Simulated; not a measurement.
# Ca2Mo2Cl8, LDA: a self-consistent calculation at fixed positions

Program: an electronic-structure code (development build), plane waves with its own PAW datasets. The cell is a known structure type with other elements put in, then strained and with its atoms displaced. It was generated, and needn't be a real material.

## Input

Lengths are in Å, energies in eV and positions fractional. Keys for the starting density, mixing and convergence are left out.

```yaml
crystal:
  lattice:
    - [0.00353, 6.83873, -0.000169]
    - [6.83735, 0.00353, 0.000949]
    - [3.419401, 3.421314, -7.478928]
  atoms:
    - { symbol: Ca, position: [0.868764, 0.640658, 0.746616] }
    - { symbol: Ca, position: [0.145561, 0.379328, 0.244069] }
    - { symbol: Mo, position: [0.377106, 0.12543, 0.751511] }
    - { symbol: Mo, position: [0.621314, 0.862832, 0.250126] }
    - { symbol: Cl, position: [0.709894, 0.365334, 0.574214] }
    - { symbol: Cl, position: [0.853952, 0.720469, 0.074664] }
    - { symbol: Cl, position: [0.207433, 0.048766, 0.579009] }
    - { symbol: Cl, position: [0.565544, 0.209431, 0.082976] }
    - { symbol: Cl, position: [0.298451, 0.635847, 0.416178] }
    - { symbol: Cl, position: [0.143724, 0.277203, 0.929323] }
    - { symbol: Cl, position: [0.797932, 0.939963, 0.40083] }
    - { symbol: Cl, position: [0.44538, 0.794543, 0.920816] }
kpoints:
  mp_grid: { grid: [3, 3, 3], shift: [0.0, 0.0, 0.0] }
magnetization:
  spin_polarized: false
scf:
  occupations: { method: fermi_dirac }
  lower_state_search: "off"
hamiltonian:
  pseudopotentials: { kind: paw }
  xc: lda
basis:
  ecutwfc: 420
```

## Result

- Free energy: -21592.9969 eV per cell, -1799.4164 eV per atom (its zero depends on the PAW datasets)
- Energy extrapolated to zero smearing: -21592.7686 eV per cell
- Valence electrons: 104
- k-points at the start of the run: 14
- Spin: not polarised

Electrons near each atom are the smooth valence density's integral over a sphere (radii in Å: Ca 1.40, Mo 1.40, Cl 1.28). The spheres may overlap, only waves up to 11 Å⁻¹ are summed, and the values aren't ionic charges.

| Atom | Electrons |
|---|---|
| Ca 1 | 8.21 |
| Ca 2 | 8.21 |
| Mo 3 | 12.60 |
| Mo 4 | 12.76 |
| Cl 5 | 6.20 |
| Cl 6 | 6.25 |
| Cl 7 | 6.18 |
| Cl 8 | 6.20 |
| Cl 9 | 6.25 |
| Cl 10 | 6.22 |
| Cl 11 | 6.23 |
| Cl 12 | 6.22 |

Long-wave Fourier components of the smooth valence density, as its integral over the cell times exp(-iG·r), in electrons:

| h k l | d, Å | Re | Im |
|---|---|---|---|
| 0 0 1 | 7.479 | 0.83 | -1.28 |
| 1 0 1 | 6.220 | 7.95 | 0.62 |
| 1 0 0 | 6.220 | -10.4 | -0.09 |
| 0 1 0 | 6.219 | 9.50 | 1.62 |
| 0 1 1 | 6.218 | 9.80 | 0.57 |
| 1 1 1 | 4.838 | -1.01 | 0.06 |
| 1 -1 0 | 4.833 | 3.48 | -0.06 |
| 1 1 0 | 4.062 | -32.2 | 0.19 |
| 1 1 2 | 4.062 | 32.4 | -1.93 |
| 1 -1 1 | 4.059 | 34.5 | 0.25 |
| 1 -1 -1 | 4.059 | -33.4 | 1.81 |
| 0 1 -1 | 4.029 | -10.7 | -1.45 |
| 1 0 2 | 4.029 | 12.4 | -0.83 |
| 1 0 -1 | 4.029 | -11.3 | -0.49 |

This state isn't known to be the ground state.
